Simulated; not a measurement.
# O15PtCd8Sn4, r2SCAN: a self-consistent calculation at fixed positions

Program: an electronic-structure code (development build), plane waves with its own PAW datasets. The cell is a crystal's, with a point defect. It was generated, and needn't be a real material.

## Input

Lengths are in Å, energies in eV and positions fractional. Keys for the starting density, mixing and convergence are left out.

```yaml
crystal:
  lattice:
    - [5.531, 0.076844, 0.004591]
    - [0.137005, 9.939068, 0.015404]
    - [0.005286, 0.009948, 6.527548]
  atoms:
    - { symbol: O, position: [0.379468, 0.294712, 0.034263] }
    - { symbol: O, position: [0.38628, 0.316594, 0.491971] }
    - { symbol: O, position: [0.662068, 0.707617, 0.966212] }
    - { symbol: O, position: [0.612099, 0.717556, 0.485123] }
    - { symbol: O, position: [0.882903, 0.206267, 0.000344] }
    - { symbol: O, position: [0.867786, 0.188874, 0.508075] }
    - { symbol: O, position: [0.126715, 0.820804, 0.029623] }
    - { symbol: Pt, position: [0.151457, 0.800196, 0.505085] }
    - { symbol: Cd, position: [0.055529, 0.29898, 0.258272] }
    - { symbol: Cd, position: [0.08685, 0.331661, 0.761285] }
    - { symbol: Cd, position: [0.955772, 0.691816, 0.25714] }
    - { symbol: Cd, position: [0.957029, 0.671232, 0.723953] }
    - { symbol: Cd, position: [0.586097, 0.173491, 0.216052] }
    - { symbol: Cd, position: [0.608624, 0.198551, 0.746372] }
    - { symbol: Cd, position: [0.418997, 0.812863, 0.247921] }
    - { symbol: Cd, position: [0.433379, 0.823699, 0.768855] }
    - { symbol: Sn, position: [0.020893, 0.004487, 0.007822] }
    - { symbol: Sn, position: [0.002723, 0.999518, 0.505363] }
    - { symbol: Sn, position: [0.537647, 0.510408, 0.019209] }
    - { symbol: Sn, position: [0.496325, 0.500176, 0.539632] }
    - { symbol: O, position: [0.199548, 0.06031, 0.262316] }
    - { symbol: O, position: [0.181848, 0.068331, 0.740759] }
    - { symbol: O, position: [0.80692, 0.946354, 0.255352] }
    - { symbol: O, position: [0.790071, 0.942998, 0.788871] }
    - { symbol: O, position: [0.729958, 0.461235, 0.240115] }
    - { symbol: O, position: [0.691103, 0.433586, 0.720577] }
    - { symbol: O, position: [0.279566, 0.550648, 0.233116] }
    - { symbol: O, position: [0.29267, 0.530183, 0.756912] }
kpoints:
  mp_grid: { grid: [3, 2, 3], shift: [0.0, 0.5, 0.5] }
magnetization:
  spin_polarized: false
scf:
  occupations: { method: fermi_dirac, width: 0.0356 }
  lower_state_search: "off"
hamiltonian:
  pseudopotentials: { kind: paw }
  xc: r2scan
basis:
  ecutwfc: 500
```

## Result

- Free energy: -111350.7214 eV per cell, -3976.8115 eV per atom (its zero depends on the PAW datasets)
- Energy extrapolated to zero smearing: -111350.7214 eV per cell
- Valence electrons: 324
- k-points at the start of the run: 9
- Spin: not polarised

Electrons near each atom are the smooth valence density's integral over a sphere (radii in Å: O 0.95, Pt 1.40, Cd 1.40, Sn 1.40). The spheres may overlap, only waves up to 11 Å⁻¹ are summed, and the values aren't ionic charges.

| Atom | Electrons |
|---|---|
| O 1 | 5.68 |
| O 2 | 5.72 |
| O 3 | 5.68 |
| O 4 | 5.64 |
| O 5 | 5.75 |
| O 6 | 5.76 |
| O 7 | 5.80 |
| Pt 8 | 18.41 |
| Cd 9 | 18.74 |
| Cd 10 | 18.61 |
| Cd 11 | 19.05 |
| Cd 12 | 19.02 |
| Cd 13 | 18.81 |
| Cd 14 | 18.73 |
| Cd 15 | 19.14 |
| Cd 16 | 18.99 |
| Sn 17 | 12.97 |
| Sn 18 | 13.38 |
| Sn 19 | 12.71 |
| Sn 20 | 13.49 |
| O 21 | 5.77 |
| O 22 | 5.75 |
| O 23 | 5.73 |
| O 24 | 5.69 |
| O 25 | 5.76 |
| O 26 | 5.92 |
| O 27 | 5.67 |
| O 28 | 5.85 |

Long-wave Fourier components of the smooth valence density, as the integral over the cell of the density times exp(-iG·r), in electrons:

| h k l | d, Å | Re | Im |
|---|---|---|---|
| 0 1 0 | 9.936 | 4.17 | 9.38 |
| 0 0 1 | 6.527 | -7.59 | -0.04 |
| 1 0 0 | 5.529 | 13.0 | -8.22 |
| 0 1 1 | 5.463 | 3.39 | -20.8 |
| 0 1 -1 | 5.448 | -0.95 | -4.91 |
| 0 2 0 | 4.968 | -54.5 | 7.32 |
| 1 1 0 | 4.889 | 33.1 | 1.79 |
| 1 -1 0 | 4.776 | 1.42 | -5.65 |
| 1 0 1 | 4.222 | -12.2 | 5.78 |
| 1 0 -1 | 4.216 | -7.97 | 13.1 |
| 0 2 1 | 3.959 | -0.43 | 2.09 |
| 0 2 -1 | 3.947 | 13.2 | -10.6 |
| 1 1 1 | 3.919 | -11.7 | -7.01 |
| 1 1 -1 | 3.908 | -6.64 | -4.89 |

This state isn't known to be the ground state.
